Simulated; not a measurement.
# Au4Br4S4Ag4, r2SCAN: a self-consistent calculation at fixed positions

Program: an electronic-structure code (development build), plane waves with its own PAW datasets. The cell is disordered. It was generated, and needn't be a real material.

## Input

Lengths are in Å, energies in eV and positions fractional. Keys for the starting density, mixing and convergence are left out.

```yaml
crystal:
  lattice:
    - [6.833786, 0.526337, 0.765855]
    - [-0.395077, 7.501217, -1.453773]
    - [-0.531006, -0.638252, 7.591746]
  atoms:
    - { symbol: Au, position: [0.028545, 0.734003, 0.070296] }
    - { symbol: Au, position: [0.038877, 0.35273, 0.529182] }
    - { symbol: Br, position: [0.294968, 0.75733, 0.773673] }
    - { symbol: Br, position: [0.269035, 0.22093, 0.172903] }
    - { symbol: Au, position: [0.648618, 0.540586, 0.660257] }
    - { symbol: Au, position: [0.498271, 0.172551, 0.47193] }
    - { symbol: S, position: [0.508342, 0.07167, 0.802875] }
    - { symbol: S, position: [0.770751, 0.907865, 0.504394] }
    - { symbol: S, position: [0.793722, 0.341029, 0.889503] }
    - { symbol: S, position: [0.809201, 0.874487, 0.833398] }
    - { symbol: Br, position: [0.10306, 0.109331, 0.82996] }
    - { symbol: Br, position: [0.404267, 0.428207, 0.936939] }
    - { symbol: Ag, position: [0.836114, 0.135165, 0.181964] }
    - { symbol: Ag, position: [0.718791, 0.55, 0.261369] }
    - { symbol: Ag, position: [0.495802, 0.848488, 0.12598] }
    - { symbol: Ag, position: [0.18796, 0.87829, 0.452] }
kpoints:
  mp_grid: { grid: [3, 3, 3], shift: [0.0, 0.0, 0.0] }
magnetization:
  spin_polarized: false
scf:
  occupations: { method: fermi_dirac }
  lower_state_search: "off"
hamiltonian:
  pseudopotentials: { kind: paw }
  xc: r2scan
basis:
  ecutwfc: 500
```

## Result

- Free energy: -97854.4420 eV per cell, -6115.9026 eV per atom (its zero depends on the PAW datasets)
- Energy extrapolated to zero smearing: -97854.3046 eV per cell
- Valence electrons: 204
- k-points at the start of the run: 14
- Spin: not polarised

Electrons near each atom are the smooth valence density's integral over a sphere (radii in Å: Au 1.40, Br 1.40, S 1.32, Ag 1.40). The spheres may overlap, only waves up to 11 Å⁻¹ are summed, and the values aren't ionic charges.

| Atom | Electrons |
|---|---|
| Au 1 | 17.61 |
| Au 2 | 17.55 |
| Br 3 | 6.02 |
| Br 4 | 5.99 |
| Au 5 | 17.62 |
| Au 6 | 17.60 |
| S 7 | 4.96 |
| S 8 | 4.97 |
| S 9 | 4.96 |
| S 10 | 5.05 |
| Br 11 | 6.02 |
| Br 12 | 6.01 |
| Ag 13 | 17.80 |
| Ag 14 | 17.79 |
| Ag 15 | 17.78 |
| Ag 16 | 17.79 |

Long-wave Fourier components of the smooth valence density, as its integral over the cell times exp(-iG·r), in electrons:

| h k l | d, Å | Re | Im |
|---|---|---|---|
| 0 1 0 | 7.372 | 7.29 | 4.69 |
| 0 0 1 | 7.354 | -11.1 | -22.8 |
| 1 0 0 | 6.892 | -2.62 | 18.5 |
| 0 1 -1 | 6.083 | -0.19 | 37.1 |
| 1 0 1 | 5.125 | 13.3 | 2.18 |
| 1 1 0 | 5.066 | 5.85 | -23.7 |
| 1 -1 0 | 5.004 | -9.47 | -22.7 |
| 1 0 -1 | 4.938 | -6.62 | 11.6 |
| 0 1 1 | 4.625 | 10.6 | 7.95 |
| 1 -1 1 | 4.608 | 1.20 | 29.5 |
| 1 1 -1 | 4.515 | 7.65 | 13.8 |
| 1 1 1 | 3.897 | 4.39 | 13.4 |
| 1 -1 -1 | 3.786 | 1.75 | 5.76 |
| 0 2 -1 | 3.718 | -4.88 | -21.5 |

This state isn't known to be the ground state.
